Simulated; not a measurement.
# Sm2Cu2Ga6, RPBE: a self-consistent calculation at fixed positions

Program: an electronic-structure code (development build), plane waves with its own PAW datasets. The cell is disordered. It was generated, and needn't be a real material.

## Input

Lengths are in Å, energies in eV and positions fractional. Keys for the starting density, mixing and convergence are left out.

```yaml
crystal:
  lattice:
    - [5.7404, 0.336794, -0.29687]
    - [-1.003947, 6.098622, 0.283931]
    - [-0.603291, 0.697077, 5.325401]
  atoms:
    - { symbol: Sm, position: [0.722948, 0.752719, 0.890743] }
    - { symbol: Sm, position: [0.034665, 0.228559, 0.97463] }
    - { symbol: Cu, position: [0.716983, 0.362902, 0.281374] }
    - { symbol: Cu, position: [0.259256, 0.367777, 0.474916] }
    - { symbol: Ga, position: [0.350641, 0.741503, 0.242508] }
    - { symbol: Ga, position: [0.812783, 0.710502, 0.417225] }
    - { symbol: Ga, position: [0.236696, 0.854605, 0.792518] }
    - { symbol: Ga, position: [0.504855, 0.096107, 0.030678] }
    - { symbol: Ga, position: [0.483893, 0.045708, 0.484123] }
    - { symbol: Ga, position: [0.948818, 0.062988, 0.504928] }
kpoints:
  mp_grid: { grid: [3, 3, 4], shift: [0.5, 0.5, 0.0] }
magnetization:
  spin_polarized: false
scf:
  occupations: { method: fermi_dirac }
  lower_state_search: "off"
hamiltonian:
  pseudopotentials: { kind: paw }
  xc: rpbe
basis:
  ecutwfc: 420
```

## Result

- Free energy: -52492.0086 eV per cell, -5249.2009 eV per atom (its zero depends on the PAW datasets)
- Energy extrapolated to zero smearing: -52491.2729 eV per cell
- Valence electrons: 148
- k-points at the start of the run: 19
- Spin: not polarised

Electrons near each atom are the smooth valence density's integral over a sphere (radii in Å: Sm 1.40, Cu 1.40, Ga 1.40). The spheres may overlap, only waves up to 11 Å⁻¹ are summed, and the values aren't ionic charges.

| Atom | Electrons |
|---|---|
| Sm 1 | 13.93 |
| Sm 2 | 13.77 |
| Cu 3 | 18.69 |
| Cu 4 | 18.46 |
| Ga 5 | 12.23 |
| Ga 6 | 12.26 |
| Ga 7 | 12.42 |
| Ga 8 | 12.41 |
| Ga 9 | 12.43 |
| Ga 10 | 12.49 |

Long-wave Fourier components of the smooth valence density, as its integral over the cell times exp(-iG·r), in electrons:

| h k l | d, Å | Re | Im |
|---|---|---|---|
| 0 1 0 | 6.055 | 14.0 | -8.45 |
| 1 0 0 | 5.671 | -7.56 | 2.45 |
| 0 0 1 | 5.255 | -15.9 | -18.6 |
| 0 1 1 | 4.370 | -6.02 | 25.8 |
| 1 -1 0 | 4.313 | -0.33 | 0.56 |
| 1 0 -1 | 4.150 | -15.5 | -6.78 |
| 1 1 0 | 3.984 | -9.87 | -11.2 |
| 1 -1 -1 | 3.791 | -9.55 | -14.8 |
| 0 1 -1 | 3.661 | 19.7 | -10.7 |
| 1 0 1 | 3.615 | 9.74 | 16.9 |
| 1 1 1 | 3.206 | 1.55 | -27.7 |
| 1 1 -1 | 3.145 | 4.40 | -7.51 |
| 0 2 0 | 3.027 | -22.8 | 10.5 |
| 1 -1 1 | 3.011 | -19.1 | 10.7 |

This state isn't known to be the ground state.
